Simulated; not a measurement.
# ReCl, r2SCAN: a self-consistent calculation at fixed positions

Program: an electronic-structure code (development build), plane waves with its own PAW datasets. The cell is a known structure type with other elements put in, at an estimated volume. It was generated, and needn't be a real material.

## Input

Lengths are in Å, energies in eV and positions fractional. Keys for the starting density, mixing and convergence are left out.

```yaml
crystal:
  lattice:
    - [0.0, 2.69646349, 2.69646349]
    - [2.69646349, 0.0, 2.69646349]
    - [2.69646349, 2.69646349, 0.0]
  atoms:
    - { symbol: Re, position: [0.0, 0.0, 0.0] }
    - { symbol: Cl, position: [0.5, 0.5, 0.5] }
kpoints:
  mp_grid: { grid: [6, 6, 6], shift: [0.0, 0.0, 0.0] }
magnetization:
  spin_polarized: false
scf:
  occupations: { method: fermi_dirac }
  lower_state_search: "off"
hamiltonian:
  pseudopotentials: { kind: paw }
  xc: r2scan
basis:
  ecutwfc: 500
```

## Result

- Free energy: -11959.3611 eV per cell, -5979.6806 eV per atom (its zero depends on the PAW datasets)
- Energy extrapolated to zero smearing: -11959.2706 eV per cell
- Valence electrons: 22
- k-points at the start of the run: 16
- Spin: not polarised

Electrons near each atom are the smooth valence density's integral over a sphere (radii in Å: Re 1.40, Cl 1.28). The spheres may overlap, only waves up to 11 Å⁻¹ are summed, and the values aren't ionic charges.

| Atom | Electrons |
|---|---|
| Re 1 | 13.26 |
| Cl 2 | 6.29 |

Long-wave Fourier components of the smooth valence density, as its integral over the cell times exp(-iG·r), in electrons:

| h k l | d, Å | Re | Im |
|---|---|---|---|
| 0 1 0 | 3.114 | 4.99 | 0.00 |
| 1 0 0 | 3.114 | 4.99 | 0.00 |
| 1 1 1 | 3.114 | 4.99 | 0.00 |
| 0 0 1 | 3.114 | 4.99 | 0.00 |
| 0 1 1 | 2.696 | 10.1 | 0.00 |
| 1 0 1 | 2.696 | 10.1 | 0.00 |
| 1 1 0 | 2.696 | 10.1 | 0.00 |
| 1 -1 0 | 1.907 | 5.41 | 0.00 |
| 1 2 1 | 1.907 | 5.41 | 0.00 |
| 2 1 1 | 1.907 | 5.41 | 0.00 |
| 0 1 -1 | 1.907 | 5.41 | 0.00 |
| 1 0 -1 | 1.907 | 5.41 | 0.00 |
| 1 1 2 | 1.907 | 5.41 | 0.00 |
| 0 2 1 | 1.626 | 2.42 | 0.00 |

This state isn't known to be the ground state.
